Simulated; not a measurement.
# Ni3CoO2Cl4, PBE +U: a self-consistent calculation at fixed positions

Program: an electronic-structure code (development build), plane waves with its own PAW datasets. The cell is a crystal's, with a point defect. It was generated, and needn't be a real material.

## Input

Lengths are in Å, energies in eV and positions fractional. Keys for the starting density, mixing and convergence are left out.

```yaml
crystal:
  lattice:
    - [0.003362, 4.780176, 3.777048]
    - [0.043818, -4.534348, 3.460687]
    - [4.530507, -0.143344, -3.588206]
  atoms:
    - { symbol: Ni, position: [0.990811, 0.982393, 0.990575], spin: 2.0 }
    - { symbol: Ni, position: [0.502949, 0.005634, 0.502194], spin: 2.0 }
    - { symbol: Co, position: [0.512132, 0.014684, 0.009976], spin: 3.0 }
    - { symbol: Ni, position: [0.511108, 0.510636, 0.509563], spin: 2.0 }
    - { symbol: O, position: [0.367999, 0.119191, 0.249538] }
    - { symbol: O, position: [0.622971, 0.872986, 0.743872] }
    - { symbol: Cl, position: [0.08346, 0.836672, 0.658625] }
    - { symbol: Cl, position: [0.674929, 0.428583, 0.860323] }
    - { symbol: Cl, position: [0.916821, 0.167739, 0.3419] }
    - { symbol: Cl, position: [0.321015, 0.56699, 0.14611] }
kpoints:
  mp_grid: { grid: [4, 4, 4], shift: [0.5, 0.5, 0.5] }
magnetization:
  spin_polarized: true
  magnetic_field: -68.77
scf:
  occupations: { method: fermi_dirac }
hamiltonian:
  pseudopotentials: { kind: paw }
  xc: pbe
  hubbard:
    projectors: all-electron-ortho-atomic
    sites:
      - { species: Co, l: d, u: 1.86, j: 0.67 }
      - { species: Ni, l: d, u: 7.25, j: 0.98 }
basis:
  ecutwfc: 420
```

## Result

- Free energy: -28092.5286 eV per cell, -2809.2529 eV per atom (its zero depends on the PAW datasets)
- Energy extrapolated to zero smearing: -28092.5283 eV per cell
- Valence electrons: 111
- k-points at the start of the run: 32
- Spin: collinear
- Total spin moment of the cell: about -3.0 μB

Electrons near each atom are the smooth valence density's integral over a sphere (radii in Å: Ni 1.38, Co 1.39, O 0.95, Cl 1.28). The spheres may overlap, only waves up to 11 Å⁻¹ are summed, and the values aren't ionic charges. The spin moments are the program's own, from other spheres that don't overlap.

| Atom | Electrons | Spin moment, μB |
|---|---|---|
| Ni 1 | 17.94 | -1.61 |
| Ni 2 | 18.48 | 0.00 |
| Co 3 | 17.09 | -0.89 |
| Ni 4 | 18.40 | 0.00 |
| O 5 | 5.84 | -0.01 |
| O 6 | 5.89 | -0.02 |
| Cl 7 | 6.38 | -0.03 |
| Cl 8 | 6.40 | 0.00 |
| Cl 9 | 6.41 | -0.03 |
| Cl 10 | 6.38 | 0.00 |

Long-wave Fourier components of the smooth valence density, as its integral over the cell times exp(-iG·r), in electrons:

| h k l | d, Å | Re | Im |
|---|---|---|---|
| 1 0 0 | 4.965 | -33.7 | 3.15 |
| 1 0 -1 | 4.942 | 35.5 | 0.14 |
| 0 1 0 | 4.758 | 33.7 | 0.85 |
| 0 1 -1 | 4.691 | 33.0 | 0.24 |
| 1 -1 0 | 4.649 | 1.26 | -1.36 |
| 0 0 1 | 4.554 | -0.52 | 1.01 |
| 1 1 -1 | 3.612 | 0.82 | 3.55 |
| 1 -1 -1 | 3.269 | -2.40 | -3.33 |
| 1 -1 1 | 3.238 | 4.30 | 1.35 |
| 2 0 -1 | 2.951 | -23.7 | 0.38 |
| 1 1 0 | 2.849 | 2.93 | 2.79 |
| 1 1 -2 | 2.811 | -0.73 | 1.13 |
| 2 -1 -1 | 2.784 | 21.9 | -0.94 |
| 2 -1 0 | 2.779 | 21.1 | 0.08 |

This state isn't known to be the ground state.
